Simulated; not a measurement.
# Pb3Lu, r2SCAN: a self-consistent calculation at fixed positions

Program: an electronic-structure code (development build), plane waves with its own PAW datasets. The cell matches entry 1522521 of the Crystallography Open Database, at 0.977 times its volume per atom.

## Input

Lengths are in Å, energies in eV and positions fractional. Keys for the starting density, mixing and convergence are left out.

```yaml
crystal:
  lattice:
    - [4.748647, 0.0, 0.0]
    - [0.0, 4.748647, 0.0]
    - [0.0, 0.0, 4.748647]
  atoms:
    - { symbol: Pb, position: [0.0, 0.5, 0.5] }
    - { symbol: Pb, position: [0.5, 0.0, 0.5] }
    - { symbol: Pb, position: [0.5, 0.5, 0.0] }
    - { symbol: Lu, position: [0.0, 0.0, 0.0] }
kpoints:
  mp_grid: { grid: [4, 4, 4], shift: [0.0, 0.0, 0.0] }
magnetization:
  spin_polarized: false
scf:
  occupations: { method: fermi_dirac }
  lower_state_search: "off"
hamiltonian:
  pseudopotentials: { kind: paw }
  xc: r2scan
basis:
  ecutwfc: 500
```

## Result

- Free energy: -50507.1343 eV per cell, -12626.7836 eV per atom (its zero depends on the PAW datasets)
- Energy extrapolated to zero smearing: -50507.1108 eV per cell
- Valence electrons: 67
- k-points at the start of the run: 10
- Spin: not polarised

Electrons near each atom are the smooth valence density's integral over a sphere (radii in Å: Pb 1.40, Lu 1.40). The spheres may overlap, only waves up to 11 Å⁻¹ are summed, and the values aren't ionic charges.

| Atom | Electrons |
|---|---|
| Pb 1 | 12.11 |
| Pb 2 | 12.11 |
| Pb 3 | 12.11 |
| Lu 4 | 22.76 |

Long-wave Fourier components of the smooth valence density, as its integral over the cell times exp(-iG·r), in electrons:

| h k l | d, Å | Re | Im |
|---|---|---|---|
| 0 0 1 | 4.749 | 10.3 | 0.00 |
| 0 1 0 | 4.749 | 10.3 | 0.00 |
| 1 0 0 | 4.749 | 10.3 | 0.00 |
| 0 1 1 | 3.358 | 9.74 | 0.00 |
| 0 1 -1 | 3.358 | 9.74 | 0.00 |
| 1 0 1 | 3.358 | 9.74 | 0.00 |
| 1 0 -1 | 3.358 | 9.74 | 0.00 |
| 1 1 0 | 3.358 | 9.74 | 0.00 |
| 1 -1 0 | 3.358 | 9.74 | 0.00 |
| 1 1 1 | 2.742 | 36.5 | 0.00 |
| 1 1 -1 | 2.742 | 36.5 | 0.00 |
| 1 -1 1 | 2.742 | 36.5 | 0.00 |
| 1 -1 -1 | 2.742 | 36.5 | 0.00 |
| 0 0 2 | 2.374 | 31.4 | 0.00 |

This state isn't known to be the ground state.
